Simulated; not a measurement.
# CuSbLi2, r2SCAN: a self-consistent calculation at fixed positions

Program: an electronic-structure code (development build), plane waves with its own PAW datasets. The cell is a known structure type with other elements put in, at an estimated volume. It was generated, and needn't be a real material.

## Input

Lengths are in Å, energies in eV and positions fractional. Keys for the starting density, mixing and convergence are left out.

```yaml
crystal:
  lattice:
    - [0.0, 3.150782, 3.150782]
    - [3.150782, 0.0, 3.150782]
    - [3.150782, 3.150782, 0.0]
  atoms:
    - { symbol: Cu, position: [0.75, 0.75, 0.75] }
    - { symbol: Sb, position: [0.0, 0.0, 0.0] }
    - { symbol: Li, position: [0.25, 0.25, 0.25] }
    - { symbol: Li, position: [0.5, 0.5, 0.5] }
kpoints:
  mp_grid: { grid: [5, 5, 5], shift: [0.0, 0.0, 0.0] }
magnetization:
  spin_polarized: false
scf:
  occupations: { method: fermi_dirac, width: 0.1078 }
  lower_state_search: "off"
hamiltonian:
  pseudopotentials: { kind: paw }
  xc: r2scan
basis:
  ecutwfc: 500
```

## Result

- Free energy: -13542.4942 eV per cell, -3385.6235 eV per atom (its zero depends on the PAW datasets)
- Energy extrapolated to zero smearing: -13542.4933 eV per cell
- Valence electrons: 40
- k-points at the start of the run: 10
- Spin: not polarised

Electrons near each atom are the smooth valence density's integral over a sphere (radii in Å: Cu 1.40, Sb 1.40, Li 1.40). The spheres may overlap, only waves up to 11 Å⁻¹ are summed, and the values aren't ionic charges.

| Atom | Electrons |
|---|---|
| Cu 1 | 18.53 |
| Sb 2 | 13.30 |
| Li 3 | 2.94 |
| Li 4 | 2.70 |

Long-wave Fourier components of the smooth valence density, as its integral over the cell times exp(-iG·r), in electrons:

| h k l | d, Å | Re | Im |
|---|---|---|---|
| 0 0 1 | 3.638 | 8.28 | 13.7 |
| 0 1 0 | 3.638 | 8.28 | 13.7 |
| 1 0 0 | 3.638 | 8.28 | 13.7 |
| 1 1 1 | 3.638 | 8.28 | -13.7 |
| 0 1 1 | 3.151 | -5.65 | 0.00 |
| 1 0 1 | 3.151 | -5.65 | 0.00 |
| 1 1 0 | 3.151 | -5.65 | 0.00 |
| 0 1 -1 | 2.228 | 22.0 | 0.00 |
| 1 0 -1 | 2.228 | 22.0 | 0.00 |
| 1 1 2 | 2.228 | 22.0 | 0.00 |
| 1 2 1 | 2.228 | 22.0 | 0.00 |
| 1 -1 0 | 2.228 | 22.0 | 0.00 |
| 2 1 1 | 2.228 | 22.0 | 0.00 |
| 0 1 2 | 1.900 | 3.99 | -9.47 |

This state isn't known to be the ground state.
